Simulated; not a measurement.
# CoTaSr2O6, PBE +U: a self-consistent calculation at fixed positions

Program: an electronic-structure code (development build), plane waves with its own PAW datasets. The cell is a known structure type with other elements put in, at an estimated volume. It was generated, and needn't be a real material.

## Input

Lengths are in Å, energies in eV and positions fractional. Keys for the starting density, mixing and convergence are left out.

```yaml
crystal:
  lattice:
    - [0.0, 3.9607659, 3.9607659]
    - [3.9607659, 0.0, 3.9607659]
    - [3.9607659, 3.9607659, 0.0]
  atoms:
    - { symbol: Co, position: [0.0, 0.0, 0.0], spin: 4.0 }
    - { symbol: Ta, position: [0.5, 0.5, 0.5] }
    - { symbol: Sr, position: [0.25, 0.25, 0.25] }
    - { symbol: Sr, position: [0.75, 0.75, 0.75] }
    - { symbol: O, position: [0.751214039, 0.248785961, 0.248785961] }
    - { symbol: O, position: [0.248785961, 0.751214039, 0.751214039] }
    - { symbol: O, position: [0.248785961, 0.751214039, 0.248785961] }
    - { symbol: O, position: [0.751214039, 0.248785961, 0.751214039] }
    - { symbol: O, position: [0.248785961, 0.248785961, 0.751214039] }
    - { symbol: O, position: [0.751214039, 0.751214039, 0.248785961] }
kpoints:
  mp_grid: { grid: [4, 4, 4], shift: [0.0, 0.0, 0.0] }
magnetization:
  spin_polarized: true
scf:
  occupations: { method: gaussian, width: 0.025 }
hamiltonian:
  pseudopotentials: { kind: paw }
  xc: pbe
  hubbard:
    projectors: all-electron-ortho-atomic
    sites: [{ species: Co, l: d, u_eff: 6.62 }]
basis:
  ecutwfc: 420
```

## Result

- Free energy: -25558.5717 eV per cell, -2555.8572 eV per atom (its zero depends on the PAW datasets)
- Energy extrapolated to zero smearing: -25558.5709 eV per cell
- Valence electrons: 86
- k-points at the start of the run: 36 (the crystal's symmetry wasn't imposed)
- Spin: collinear
- Total spin moment of the cell: about 2.0 μB

Electrons near each atom are the smooth valence density's integral over a sphere (radii in Å: Co 1.39, Ta 1.40, Sr 1.40, O 0.95). The spheres may overlap, only waves up to 11 Å⁻¹ are summed, and the values aren't ionic charges. The spin moments are the program's own, from other spheres that don't overlap.

| Atom | Electrons | Spin moment, μB |
|---|---|---|
| Co 1 | 17.15 | 2.21 |
| Ta 2 | 11.95 | 0.01 |
| Sr 3 | 8.03 | 0.00 |
| Sr 4 | 8.03 | 0.00 |
| O 5 | 5.72 | -0.12 |
| O 6 | 5.72 | -0.12 |
| O 7 | 5.74 | -0.04 |
| O 8 | 5.74 | -0.04 |
| O 9 | 5.74 | -0.04 |
| O 10 | 5.74 | -0.04 |

Eigenvalues of the Hubbard occupation matrices (spin up; spin down):

- Co 1 3d: 0.79 0.95 1.00 1.00 1.00; 0.06 0.16 0.17 0.99 0.99

Long-wave Fourier components of the smooth valence density, as its integral over the cell times exp(-iG·r), in electrons:

| h k l | d, Å | Re | Im |
|---|---|---|---|
| 0 0 1 | 4.574 | 5.54 | 0.00 |
| 0 1 0 | 4.574 | 5.56 | 0.00 |
| 1 0 0 | 4.574 | 5.55 | 0.00 |
| 1 1 1 | 4.574 | 5.55 | 0.00 |
| 0 1 1 | 3.961 | 20.3 | 0.00 |
| 1 0 1 | 3.961 | 20.3 | 0.00 |
| 1 1 0 | 3.961 | 20.3 | 0.00 |
| 1 2 1 | 2.801 | 17.8 | 0.00 |
| 2 1 1 | 2.801 | 17.7 | 0.00 |
| 0 1 -1 | 2.801 | 17.7 | 0.00 |
| 1 0 -1 | 2.801 | 17.7 | 0.00 |
| 1 1 2 | 2.801 | 17.7 | 0.00 |
| 1 -1 0 | 2.801 | 17.8 | 0.00 |
| 0 1 2 | 2.388 | 6.01 | 0.00 |

A later search on this cell and these settings reached a state 1.6 meV per atom lower, so the state above isn't the ground state.
